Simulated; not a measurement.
# BrNa2NLi6, PBE: a self-consistent calculation at fixed positions

Program: an electronic-structure code (development build), plane waves with its own PAW datasets. The cell is a known structure type with other elements put in, then strained and with its atoms displaced. It was generated, and needn't be a real material.

## Input

Lengths are in Å, energies in eV and positions fractional. Keys for the starting density, mixing and convergence are left out.

```yaml
crystal:
  lattice:
    - [-0.187943, 4.261279, 4.39598]
    - [4.144584, -0.032904, 4.240942]
    - [4.185842, 4.147499, -0.074162]
  atoms:
    - { symbol: Br, position: [0.997268, 0.002331, 0.001167] }
    - { symbol: Na, position: [0.763194, 0.745316, 0.762426] }
    - { symbol: Na, position: [0.232547, 0.26177, 0.263247] }
    - { symbol: "N", position: [0.502372, 0.494411, 0.501137] }
    - { symbol: Li, position: [0.694453, 0.317489, 0.663025] }
    - { symbol: Li, position: [0.683511, 0.308949, 0.30999] }
    - { symbol: Li, position: [0.31436, 0.699411, 0.305649] }
    - { symbol: Li, position: [0.309781, 0.686276, 0.685646] }
    - { symbol: Li, position: [0.69586, 0.68835, 0.296106] }
    - { symbol: Li, position: [0.327559, 0.313662, 0.669342] }
kpoints:
  mp_grid: { grid: [4, 4, 4], shift: [0.5, 0.5, 0.5] }
magnetization:
  spin_polarized: false
scf:
  occupations: { method: fermi_dirac, width: 0.1248 }
  lower_state_search: "off"
hamiltonian:
  pseudopotentials: { kind: paw }
  xc: pbe
basis:
  ecutwfc: 420
```

## Result

- Free energy: -7367.1579 eV per cell, -736.7158 eV per atom (its zero depends on the PAW datasets)
- Energy extrapolated to zero smearing: -7367.1116 eV per cell
- Valence electrons: 48
- k-points at the start of the run: 32
- Spin: not polarised

Electrons near each atom are the smooth valence density's integral over a sphere (radii in Å: Br 1.40, Na 1.40, N 1.02, Li 1.40). The spheres may overlap, only waves up to 11 Å⁻¹ are summed, and the values aren't ionic charges.

| Atom | Electrons |
|---|---|
| Br 1 | 6.10 |
| Na 2 | 8.38 |
| Na 3 | 8.38 |
| N 4 | 5.31 |
| Li 5 | 4.45 |
| Li 6 | 4.05 |
| Li 7 | 3.97 |
| Li 8 | 3.99 |
| Li 9 | 3.70 |
| Li 10 | 4.22 |

Long-wave Fourier components of the smooth valence density, as its integral over the cell times exp(-iG·r), in electrons:

| h k l | d, Å | Re | Im |
|---|---|---|---|
| 1 0 0 | 5.114 | -3.64 | 0.34 |
| 0 0 1 | 4.934 | -5.40 | -0.43 |
| 0 1 0 | 4.877 | -5.77 | -0.16 |
| 1 1 1 | 4.824 | -6.03 | -0.21 |
| 1 1 0 | 4.350 | -0.07 | 0.28 |
| 0 1 1 | 4.253 | -0.20 | 2.13 |
| 1 0 1 | 4.218 | -0.03 | 1.03 |
| 1 0 -1 | 3.124 | 18.9 | 1.29 |
| 2 1 1 | 3.055 | 18.7 | -0.57 |
| 1 -1 0 | 3.047 | 18.3 | 0.03 |
| 0 1 -1 | 3.002 | 18.6 | 1.61 |
| 1 2 1 | 2.964 | 18.2 | -1.67 |
| 1 1 2 | 2.946 | 18.3 | -2.17 |
| 2 1 0 | 2.672 | -2.36 | -0.43 |

This state isn't known to be the ground state.
